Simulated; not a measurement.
# Au3LuB, r2SCAN: a self-consistent calculation at fixed positions

Program: an electronic-structure code (development build), plane waves with its own PAW datasets. The cell is a known structure type with other elements put in, at an estimated volume. It was generated, and needn't be a real material.

## Input

Lengths are in Å, energies in eV and positions fractional. Keys for the starting density, mixing and convergence are left out.

```yaml
crystal:
  lattice:
    - [4.264517, 0.0, 0.0]
    - [0.0, 4.264517, 0.0]
    - [0.0, 0.0, 4.264517]
  atoms:
    - { symbol: Au, position: [0.0, 0.5, 0.5] }
    - { symbol: Au, position: [0.5, 0.0, 0.5] }
    - { symbol: Au, position: [0.5, 0.5, 0.0] }
    - { symbol: Lu, position: [0.0, 0.0, 0.0] }
    - { symbol: B, position: [0.5, 0.5, 0.5] }
kpoints:
  mp_grid: { grid: [4, 4, 4], shift: [0.0, 0.0, 0.0] }
magnetization:
  spin_polarized: false
scf:
  occupations: { method: fermi_dirac }
  lower_state_search: "off"
hamiltonian:
  pseudopotentials: { kind: paw }
  xc: r2scan
basis:
  ecutwfc: 500
```

## Result

- Free energy: -54391.0328 eV per cell, -10878.2066 eV per atom (its zero depends on the PAW datasets)
- Energy extrapolated to zero smearing: -54390.9982 eV per cell
- Valence electrons: 85
- k-points at the start of the run: 10
- Spin: not polarised

Electrons near each atom are the smooth valence density's integral over a sphere (radii in Å: Au 1.40, Lu 1.40, B 1.15). The spheres may overlap, only waves up to 11 Å⁻¹ are summed, and the values aren't ionic charges.

| Atom | Electrons |
|---|---|
| Au 1 | 18.21 |
| Au 2 | 18.21 |
| Au 3 | 18.21 |
| Lu 4 | 22.86 |
| B 5 | 3.42 |

Long-wave Fourier components of the smooth valence density, as its integral over the cell times exp(-iG·r), in electrons:

| h k l | d, Å | Re | Im |
|---|---|---|---|
| 0 0 1 | 4.264 | 3.38 | 0.00 |
| 0 1 0 | 4.264 | 3.38 | 0.00 |
| 1 0 0 | 4.264 | 3.38 | 0.00 |
| 0 1 1 | 3.015 | 6.76 | 0.00 |
| 0 1 -1 | 3.015 | 6.76 | 0.00 |
| 1 0 1 | 3.015 | 6.76 | 0.00 |
| 1 0 -1 | 3.015 | 6.76 | 0.00 |
| 1 1 0 | 3.015 | 6.76 | 0.00 |
| 1 -1 0 | 3.015 | 6.76 | 0.00 |
| 1 1 1 | 2.462 | 42.6 | 0.00 |
| 1 1 -1 | 2.462 | 42.6 | 0.00 |
| 1 -1 1 | 2.462 | 42.6 | 0.00 |
| 1 -1 -1 | 2.462 | 42.6 | 0.00 |
| 0 0 2 | 2.132 | 37.4 | 0.00 |

This state isn't known to be the ground state.
